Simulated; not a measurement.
# Mg8Yb4, PBE +U: a self-consistent calculation at fixed positions

Program: an electronic-structure code (development build), plane waves with its own PAW datasets. The cell is strained, with displaced atoms. It was generated, and needn't be a real material.

## Input

Lengths are in Å, energies in eV and positions fractional. Keys for the starting density, mixing and convergence are left out.

```yaml
crystal:
  lattice:
    - [6.175333, 0.008682, 0.006976]
    - [-3.080148, 5.375134, -0.010344]
    - [0.011303, -0.012826, 10.041811]
  atoms:
    - { symbol: Mg, position: [0.838917, 0.717563, 0.276394] }
    - { symbol: Mg, position: [0.14324, 0.858216, 0.748774] }
    - { symbol: Mg, position: [0.32396, 0.122256, 0.217178] }
    - { symbol: Mg, position: [0.183639, 0.284266, 0.760782] }
    - { symbol: Mg, position: [0.799366, 0.175594, 0.269721] }
    - { symbol: Mg, position: [0.659739, 0.813552, 0.751436] }
    - { symbol: Yb, position: [0.373856, 0.67199, 0.032072] }
    - { symbol: Yb, position: [0.613215, 0.319026, 0.558454] }
    - { symbol: Yb, position: [0.362899, 0.615921, 0.448379] }
    - { symbol: Yb, position: [0.605679, 0.344788, 0.943539] }
    - { symbol: Mg, position: [0.043004, 0.053871, 0.977841] }
    - { symbol: Mg, position: [0.985956, 0.98742, 0.481483] }
kpoints:
  mp_grid: { grid: [4, 4, 2], shift: [0.0, 0.5, 0.5] }
magnetization:
  spin_polarized: false
scf:
  occupations: { method: fermi_dirac }
hamiltonian:
  pseudopotentials: { kind: paw }
  xc: pbe
  hubbard:
    projectors: all-electron-ortho-atomic
    sites: [{ species: Yb, l: f, u: 2.94, j: 0.84 }]
basis:
  ecutwfc: 420
```

## Result

- Free energy: -70568.4926 eV per cell, -5880.7077 eV per atom (its zero depends on the PAW datasets)
- Energy extrapolated to zero smearing: -70568.3620 eV per cell
- Valence electrons: 176
- k-points at the start of the run: 16
- Spin: not polarised

Electrons near each atom are the smooth valence density's integral over a sphere (radii in Å: Mg 1.40, Yb 1.40). The spheres may overlap, only waves up to 11 Å⁻¹ are summed, and the values aren't ionic charges.

| Atom | Electrons |
|---|---|
| Mg 1 | 8.96 |
| Mg 2 | 8.97 |
| Mg 3 | 8.93 |
| Mg 4 | 9.09 |
| Mg 5 | 8.87 |
| Mg 6 | 8.93 |
| Yb 7 | 22.03 |
| Yb 8 | 22.02 |
| Yb 9 | 22.02 |
| Yb 10 | 22.07 |
| Mg 11 | 9.03 |
| Mg 12 | 8.98 |

Eigenvalues of the Hubbard occupation matrices (for one spin):

- Yb 7 4f: 0.99 0.99 0.99 0.99 0.99 0.99 1.00
- Yb 8 4f: 0.99 0.99 0.99 0.99 0.99 0.99 0.99
- Yb 9 4f: 0.99 0.99 0.99 0.99 0.99 0.99 1.00
- Yb 10 4f: 0.99 0.99 0.99 0.99 0.99 0.99 0.99

Long-wave Fourier components of the smooth valence density, as its integral over the cell times exp(-iG·r), in electrons:

| h k l | d, Å | Re | Im |
|---|---|---|---|
| 0 0 1 | 10.042 | 0.67 | 4.93 |
| 0 1 0 | 5.379 | -13.4 | -5.17 |
| 1 0 0 | 5.362 | -35.6 | -5.35 |
| 1 -1 0 | 5.349 | 16.7 | -3.88 |
| 0 0 2 | 5.021 | 32.5 | 11.0 |
| 0 1 -1 | 4.747 | -6.75 | 1.87 |
| 0 1 1 | 4.737 | 12.2 | -0.95 |
| 1 0 1 | 4.731 | -5.52 | -10.3 |
| 1 0 -1 | 4.729 | -2.59 | -4.39 |
| 1 -1 1 | 4.728 | 11.7 | 4.86 |
| 1 -1 -1 | 4.715 | -13.5 | -7.81 |
| 0 1 -2 | 3.675 | -27.3 | 2.38 |
| 1 -1 2 | 3.667 | -13.6 | 16.4 |
| 1 0 2 | 3.666 | -36.1 | -2.25 |

This state isn't known to be the ground state.
